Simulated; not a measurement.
# ZnHg, r2SCAN +U with spin-orbit coupling: a self-consistent calculation at fixed positions

Program: an electronic-structure code (development build), plane waves with its own PAW datasets. The cell is a known structure type with other elements put in, then strained and with its atoms displaced. It was generated, and needn't be a real material.

## Input

Lengths are in Å, energies in eV and positions fractional. Keys for the starting density, mixing and convergence are left out.

```yaml
crystal:
  lattice:
    - [3.381968, -0.019791, -0.152758]
    - [-0.019791, 3.369831, -0.014801]
    - [-0.152758, -0.014801, 3.249494]
  atoms:
    - { symbol: Zn, position: [0.98936, 0.931389, 0.029329] }
    - { symbol: Hg, position: [0.477455, 0.48639, 0.478397] }
kpoints:
  mp_grid: { grid: [5, 5, 6], shift: [0.0, 0.0, 0.0] }
magnetization:
  noncollinear: true
  spin_orbit: true
scf:
  occupations: { method: fermi_dirac }
hamiltonian:
  pseudopotentials: { kind: paw_fr }
  xc: r2scan
  hubbard:
    projectors: all-electron-ortho-atomic
    sites: [{ species: Zn, l: d, u_eff: 6.96 }]
basis:
  ecutwfc: 500
```

## Result

- Free energy: -17125.9533 eV per cell, -8562.9767 eV per atom (its zero depends on the PAW datasets)
- Energy extrapolated to zero smearing: -17125.9437 eV per cell
- Valence electrons: 32
- k-points at the start of the run: 76
- Spin: spinor wavefunctions, with every site's spin moment under 0.01 μB

Electrons near each atom are the smooth valence density's integral over a sphere (radii in Å: Zn 1.40, Hg 1.40). The spheres may overlap, only waves up to 11 Å⁻¹ are summed, and the values aren't ionic charges.

| Atom | Electrons |
|---|---|
| Zn 1 | 11.16 |
| Hg 2 | 18.70 |

Eigenvalues of the Hubbard occupation matrices (spin and orbital together):

- Zn 1 3d: 1.00 1.00 1.00 1.00 1.00 1.00 1.00 1.00 1.00 1.00

Long-wave Fourier components of the smooth valence density, as its integral over the cell times exp(-iG·r), in electrons:

| h k l | d, Å | Re | Im |
|---|---|---|---|
| 1 0 0 | 3.371 | -4.60 | -1.34 |
| 0 1 0 | 3.369 | -5.49 | 2.59 |
| 0 0 1 | 3.239 | -4.55 | -3.42 |
| 1 0 -1 | 2.451 | 17.4 | 1.91 |
| 1 -1 0 | 2.398 | 16.8 | -2.06 |
| 1 1 0 | 2.369 | 15.9 | 5.68 |
| 0 1 -1 | 2.347 | 15.6 | 3.68 |
| 0 1 1 | 2.324 | 16.3 | 3.85 |
| 1 0 1 | 2.235 | 15.6 | 1.67 |
| 1 -1 -1 | 1.984 | -1.32 | -0.54 |
| 1 1 -1 | 1.981 | -2.63 | 3.33 |
| 1 -1 1 | 1.875 | -1.63 | -4.50 |
| 1 1 1 | 1.850 | -0.63 | -0.56 |
| 2 0 0 | 1.685 | 10.9 | 2.31 |

This state isn't known to be the ground state.
